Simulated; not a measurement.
# Pr3InO, PBE: a self-consistent calculation at fixed positions

Program: an electronic-structure code (development build), plane waves with its own PAW datasets. The cell matches entry 2215687 of the Crystallography Open Database, at 1.007 times its volume per atom.

## Input

Lengths are in Å, energies in eV and positions fractional. Keys for the starting density, mixing and convergence are left out.

```yaml
crystal:
  lattice:
    - [4.994076, 0.0, 0.0]
    - [0.0, 4.994076, 0.0]
    - [0.0, 0.0, 4.994076]
  atoms:
    - { symbol: Pr, position: [0.0, 0.5, 0.5] }
    - { symbol: Pr, position: [0.5, 0.0, 0.5] }
    - { symbol: Pr, position: [0.5, 0.5, 0.0] }
    - { symbol: In, position: [0.0, 0.0, 0.0] }
    - { symbol: O, position: [0.5, 0.5, 0.5] }
kpoints:
  mp_grid: { grid: [4, 4, 4], shift: [0.5, 0.5, 0.5] }
magnetization:
  spin_polarized: false
scf:
  occupations: { method: fermi_dirac }
  lower_state_search: "off"
hamiltonian:
  pseudopotentials: { kind: paw }
  xc: pbe
basis:
  ecutwfc: 420
```

## Result

- Free energy: -26971.9452 eV per cell, -5394.3890 eV per atom (its zero depends on the PAW datasets)
- Energy extrapolated to zero smearing: -26971.3633 eV per cell
- Valence electrons: 58
- k-points at the start of the run: 4
- Spin: not polarised

Electrons near each atom are the smooth valence density's integral over a sphere (radii in Å: Pr 1.40, In 1.40, O 0.95). The spheres may overlap, only waves up to 11 Å⁻¹ are summed, and the values aren't ionic charges.

| Atom | Electrons |
|---|---|
| Pr 1 | 10.49 |
| Pr 2 | 10.49 |
| Pr 3 | 10.49 |
| In 4 | 11.48 |
| O 5 | 5.65 |

Long-wave Fourier components of the smooth valence density, as its integral over the cell times exp(-iG·r), in electrons:

| h k l | d, Å | Re | Im |
|---|---|---|---|
| 0 0 1 | 4.994 | -4.10 | 0.00 |
| 0 1 0 | 4.994 | -4.10 | 0.00 |
| 1 0 0 | 4.994 | -4.10 | 0.00 |
| 0 1 1 | 3.531 | 6.62 | 0.00 |
| 0 1 -1 | 3.531 | 6.62 | 0.00 |
| 1 0 1 | 3.531 | 6.62 | 0.00 |
| 1 0 -1 | 3.531 | 6.62 | 0.00 |
| 1 1 0 | 3.531 | 6.62 | 0.00 |
| 1 -1 0 | 3.531 | 6.62 | 0.00 |
| 1 1 1 | 2.883 | 18.7 | 0.00 |
| 1 1 -1 | 2.883 | 18.7 | 0.00 |
| 1 -1 1 | 2.883 | 18.7 | 0.00 |
| 1 -1 -1 | 2.883 | 18.7 | 0.00 |
| 0 0 2 | 2.497 | 22.5 | 0.00 |

This state isn't known to be the ground state.
